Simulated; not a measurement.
# Tl4Cl3, r2SCAN: a self-consistent calculation at fixed positions

Program: an electronic-structure code (development build), plane waves with its own PAW datasets. The cell is a crystal's, with a point defect. It was generated, and needn't be a real material.

## Input

Lengths are in Å, energies in eV and positions fractional. Keys for the starting density, mixing and convergence are left out.

```yaml
crystal:
  lattice:
    - [-2.320455, 2.236712, 5.520237]
    - [4.556174, -0.005722, -0.032433]
    - [2.309012, 6.773723, -5.551034]
  atoms:
    - { symbol: Tl, position: [0.168183, 0.091063, 0.927225] }
    - { symbol: Tl, position: [0.691747, 0.136963, 0.45308] }
    - { symbol: Tl, position: [0.328816, 0.863011, 0.567116] }
    - { symbol: Tl, position: [0.798318, 0.876886, 0.045948] }
    - { symbol: Cl, position: [0.004677, 0.33149, 0.316864] }
    - { symbol: Cl, position: [0.522653, 0.344863, 0.822382] }
    - { symbol: Cl, position: [0.472659, 0.630037, 0.177232] }
kpoints:
  mp_grid: { grid: [3, 4, 2], shift: [0.0, 0.5, 0.5] }
magnetization:
  spin_polarized: false
scf:
  occupations: { method: fermi_dirac, width: 0.1072 }
  lower_state_search: "off"
hamiltonian:
  pseudopotentials: { kind: paw }
  xc: r2scan
basis:
  ecutwfc: 500
```

## Result

- Free energy: -49088.1518 eV per cell, -7012.5931 eV per atom (its zero depends on the PAW datasets)
- Energy extrapolated to zero smearing: -49088.0997 eV per cell
- Valence electrons: 73
- k-points at the start of the run: 12
- Spin: not polarised

Electrons near each atom are the smooth valence density's integral over a sphere (radii in Å: Tl 1.40, Cl 1.28). The spheres may overlap, only waves up to 11 Å⁻¹ are summed, and the values aren't ionic charges.

| Atom | Electrons |
|---|---|
| Tl 1 | 11.29 |
| Tl 2 | 11.30 |
| Tl 3 | 11.25 |
| Tl 4 | 11.32 |
| Cl 5 | 6.22 |
| Cl 6 | 6.24 |
| Cl 7 | 6.23 |

Long-wave Fourier components of the smooth valence density, as its integral over the cell times exp(-iG·r), in electrons:

| h k l | d, Å | Re | Im |
|---|---|---|---|
| 0 0 1 | 8.361 | 2.91 | -2.64 |
| 1 0 0 | 5.676 | -6.07 | 1.09 |
| 1 0 -1 | 5.511 | -3.24 | 5.33 |
| 1 -1 -1 | 4.232 | 17.9 | -4.48 |
| 0 1 0 | 4.189 | 17.4 | -3.34 |
| 0 0 2 | 4.180 | 17.4 | 4.11 |
| 1 0 1 | 4.160 | 17.5 | -3.68 |
| 1 -1 0 | 4.009 | 1.21 | 5.12 |
| 0 1 1 | 3.983 | 2.40 | 8.25 |
| 1 0 -2 | 3.971 | 2.83 | -2.68 |
| 1 -1 -2 | 3.579 | -7.91 | -1.98 |
| 0 1 -1 | 3.546 | -1.55 | -1.30 |
| 1 -1 1 | 3.208 | 41.0 | -0.83 |
| 0 1 2 | 3.199 | 40.2 | 3.56 |

This state isn't known to be the ground state.
